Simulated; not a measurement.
# AsZr, a composed functional: a self-consistent calculation at fixed positions

Program: an electronic-structure code (development build), plane waves with its own PAW datasets. The cell is a known structure type with other elements put in, then strained and with its atoms displaced. It was generated, and needn't be a real material.

## Input

Lengths are in Å, energies in eV and positions fractional. Keys for the starting density, mixing and convergence are left out.

```yaml
crystal:
  lattice:
    - [0.012646, 2.722352, 2.715429]
    - [2.697144, 0.009241, 2.718833]
    - [2.693793, 2.722406, 0.012592]
  atoms:
    - { symbol: As, position: [0.04911, 0.010197, 0.007023] }
    - { symbol: Zr, position: [0.51618, 0.462889, 0.47817] }
kpoints:
  mp_grid: { grid: [6, 6, 6], shift: [0.0, 0.5, 0.5] }
magnetization:
  spin_polarized: false
scf:
  occupations: { method: fermi_dirac }
  lower_state_search: "off"
hamiltonian:
  pseudopotentials: { kind: paw }
  xc: { exchange: r2scan, correlation: pbesol }
basis:
  ecutwfc: 500
```

## Result

- Free energy: -9074.3264 eV per cell, -4537.1632 eV per atom (its zero depends on the PAW datasets)
- Energy extrapolated to zero smearing: -9074.3078 eV per cell
- Valence electrons: 27
- k-points at the start of the run: 108
- Spin: not polarised

Electrons near each atom are the smooth valence density's integral over a sphere (radii in Å: As 1.40, Zr 1.40). The spheres may overlap, only waves up to 11 Å⁻¹ are summed, and the values aren't ionic charges.

| Atom | Electrons |
|---|---|
| As 1 | 14.64 |
| Zr 2 | 10.12 |

Long-wave Fourier components of the smooth valence density, as its integral over the cell times exp(-iG·r), in electrons:

| h k l | d, Å | Re | Im |
|---|---|---|---|
| 1 1 1 | 3.138 | 3.57 | -5.95 |
| 0 1 0 | 3.123 | 4.41 | -2.13 |
| 0 0 1 | 3.118 | 4.32 | -1.32 |
| 1 0 0 | 3.118 | 3.82 | -2.56 |
| 1 0 1 | 2.718 | 14.1 | -3.07 |
| 1 1 0 | 2.711 | 13.9 | -2.74 |
| 0 1 1 | 2.689 | 14.1 | 0.85 |
| 2 1 1 | 1.923 | 7.97 | -4.09 |
| 0 1 -1 | 1.916 | 9.66 | 0.13 |
| 1 1 2 | 1.915 | 8.75 | -1.92 |
| 1 2 1 | 1.915 | 8.56 | -1.80 |
| 1 -1 0 | 1.908 | 9.24 | -2.56 |
| 1 0 -1 | 1.903 | 9.24 | -2.43 |
| 2 1 2 | 1.641 | 2.14 | -4.55 |

This state isn't known to be the ground state.
